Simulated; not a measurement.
# O4I2Bi2Ba2S, r2SCAN: a self-consistent calculation at fixed positions

Program: an electronic-structure code (development build), plane waves with its own PAW datasets. The cell is a crystal's, with a point defect. It was generated, and needn't be a real material.

## Input

Lengths are in Å, energies in eV and positions fractional. Keys for the starting density, mixing and convergence are left out.

```yaml
crystal:
  lattice:
    - [6.033836, -0.07186, -0.093618]
    - [3.100206, -6.820235, -0.132793]
    - [0.090089, -0.07139, -5.956508]
  atoms:
    - { symbol: O, position: [0.274165, 0.01412, 0.99635] }
    - { symbol: O, position: [0.744471, 0.986257, 0.470651] }
    - { symbol: O, position: [0.76385, 0.988696, 0.995928] }
    - { symbol: O, position: [0.24244, 0.001419, 0.500541] }
    - { symbol: I, position: [0.750761, 0.502576, 0.753621] }
    - { symbol: I, position: [0.283939, 0.473764, 0.25552] }
    - { symbol: Bi, position: [0.072932, 0.859962, 0.754771] }
    - { symbol: Bi, position: [0.934004, 0.122417, 0.258451] }
    - { symbol: Ba, position: [0.426862, 0.177979, 0.750059] }
    - { symbol: Ba, position: [0.622083, 0.79746, 0.252639] }
    - { symbol: S, position: [0.974552, 0.427064, 0.064664] }
kpoints:
  mp_grid: { grid: [4, 3, 3], shift: [0.0, 0.0, 0.5] }
magnetization:
  spin_polarized: false
scf:
  occupations: { method: gaussian, width: 0.2292 }
  lower_state_search: "off"
hamiltonian:
  pseudopotentials: { kind: paw }
  xc: r2scan
basis:
  ecutwfc: 500
```

## Result

- Free energy: -54990.5064 eV per cell, -4999.1369 eV per atom (its zero depends on the PAW datasets)
- Energy extrapolated to zero smearing: -54990.5064 eV per cell
- Valence electrons: 114
- k-points at the start of the run: 19
- Spin: not polarised

Electrons near each atom are the smooth valence density's integral over a sphere (radii in Å: O 0.95, I 1.40, Bi 1.40, Ba 1.40, S 1.32). The spheres may overlap, only waves up to 11 Å⁻¹ are summed, and the values aren't ionic charges.

| Atom | Electrons |
|---|---|
| O 1 | 5.65 |
| O 2 | 5.72 |
| O 3 | 5.70 |
| O 4 | 5.66 |
| I 5 | 15.29 |
| I 6 | 15.24 |
| Bi 7 | 12.61 |
| Bi 8 | 12.77 |
| Ba 9 | 7.55 |
| Ba 10 | 7.54 |
| S 11 | 5.79 |

Long-wave Fourier components of the smooth valence density, as its integral over the cell times exp(-iG·r), in electrons:

| h k l | d, Å | Re | Im |
|---|---|---|---|
| 0 1 0 | 6.781 | 11.5 | -2.79 |
| 0 0 1 | 5.953 | 4.01 | -2.75 |
| 1 1 0 | 5.559 | 5.10 | -1.00 |
| 1 0 0 | 5.463 | 11.5 | 2.35 |
| 0 1 1 | 4.528 | -11.2 | -0.95 |
| 0 1 -1 | 4.421 | 4.31 | -2.12 |
| 1 1 1 | 4.142 | 7.63 | -1.65 |
| 1 0 1 | 4.061 | -5.72 | 0.97 |
| 1 0 -1 | 3.990 | 11.8 | 0.86 |
| 1 1 -1 | 3.989 | -15.3 | -2.81 |
| 1 2 0 | 3.659 | 9.04 | 3.76 |
| 1 -1 0 | 3.577 | 9.82 | -0.81 |
| 0 2 0 | 3.391 | 35.2 | 5.16 |
| 1 2 1 | 3.171 | -42.1 | 1.38 |

This state isn't known to be the ground state.
